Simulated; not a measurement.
# ZrCo3B2, PBE: a self-consistent calculation at fixed positions

Program: an electronic-structure code (development build), plane waves with its own PAW datasets. The cell is strained, with displaced atoms. It was generated, and needn't be a real material.

## Input

Lengths are in Å, energies in eV and positions fractional. Keys for the starting density, mixing and convergence are left out.

```yaml
crystal:
  lattice:
    - [2.478071, 4.300646, -0.16469]
    - [-2.441885, 4.279754, -0.061099]
    - [-0.064822, -0.081571, 2.968044]
  atoms:
    - { symbol: Zr, position: [0.015497, 0.980752, 0.048206] }
    - { symbol: Co, position: [0.506484, 0.475705, 0.520656] }
    - { symbol: Co, position: [0.473934, 0.021397, 0.459295] }
    - { symbol: Co, position: [0.002951, 0.505654, 0.46257] }
    - { symbol: B, position: [0.325957, 0.321121, 0.017362] }
    - { symbol: B, position: [0.649361, 0.630785, 0.952083] }
kpoints:
  mp_grid: { grid: [4, 4, 6], shift: [0.5, 0.0, 0.0] }
magnetization:
  spin_polarized: false
scf:
  occupations: { method: methfessel_paxton, width: 0.1423 }
  lower_state_search: "off"
hamiltonian:
  pseudopotentials: { kind: paw }
  xc: pbe
basis:
  ecutwfc: 420
```

## Result

- Free energy: -19876.4372 eV per cell, -3312.7395 eV per atom (its zero depends on the PAW datasets)
- Energy extrapolated to zero smearing: -19876.4370 eV per cell
- Valence electrons: 69
- k-points at the start of the run: 48
- Spin: not polarised

Electrons near each atom are the smooth valence density's integral over a sphere (radii in Å: Zr 1.40, Co 1.39, B 1.15). The spheres may overlap, only waves up to 11 Å⁻¹ are summed, and the values aren't ionic charges.

| Atom | Electrons |
|---|---|
| Zr 1 | 10.11 |
| Co 2 | 17.75 |
| Co 3 | 17.58 |
| Co 4 | 17.51 |
| B 5 | 3.38 |
| B 6 | 3.22 |

Long-wave Fourier components of the smooth valence density, as its integral over the cell times exp(-iG·r), in electrons:

| h k l | d, Å | Re | Im |
|---|---|---|---|
| 1 1 0 | 4.285 | -8.01 | 1.80 |
| 1 0 0 | 4.277 | -8.30 | -3.04 |
| 0 1 0 | 4.252 | -8.60 | -3.02 |
| 0 0 1 | 2.963 | -28.6 | -5.99 |
| 1 0 -1 | 2.512 | 15.5 | 3.81 |
| 1 1 -1 | 2.501 | 14.1 | -7.25 |
| 2 1 0 | 2.477 | -5.12 | 2.48 |
| 1 2 0 | 2.463 | -4.70 | -1.33 |
| 1 -1 0 | 2.458 | -4.67 | -6.81 |
| 0 1 1 | 2.443 | 14.0 | -0.08 |
| 0 1 -1 | 2.419 | 14.4 | 6.15 |
| 1 1 1 | 2.378 | 14.1 | 4.06 |
| 1 0 1 | 2.366 | 12.7 | -1.64 |
| 2 2 0 | 2.143 | 32.8 | 1.43 |

This state isn't known to be the ground state.
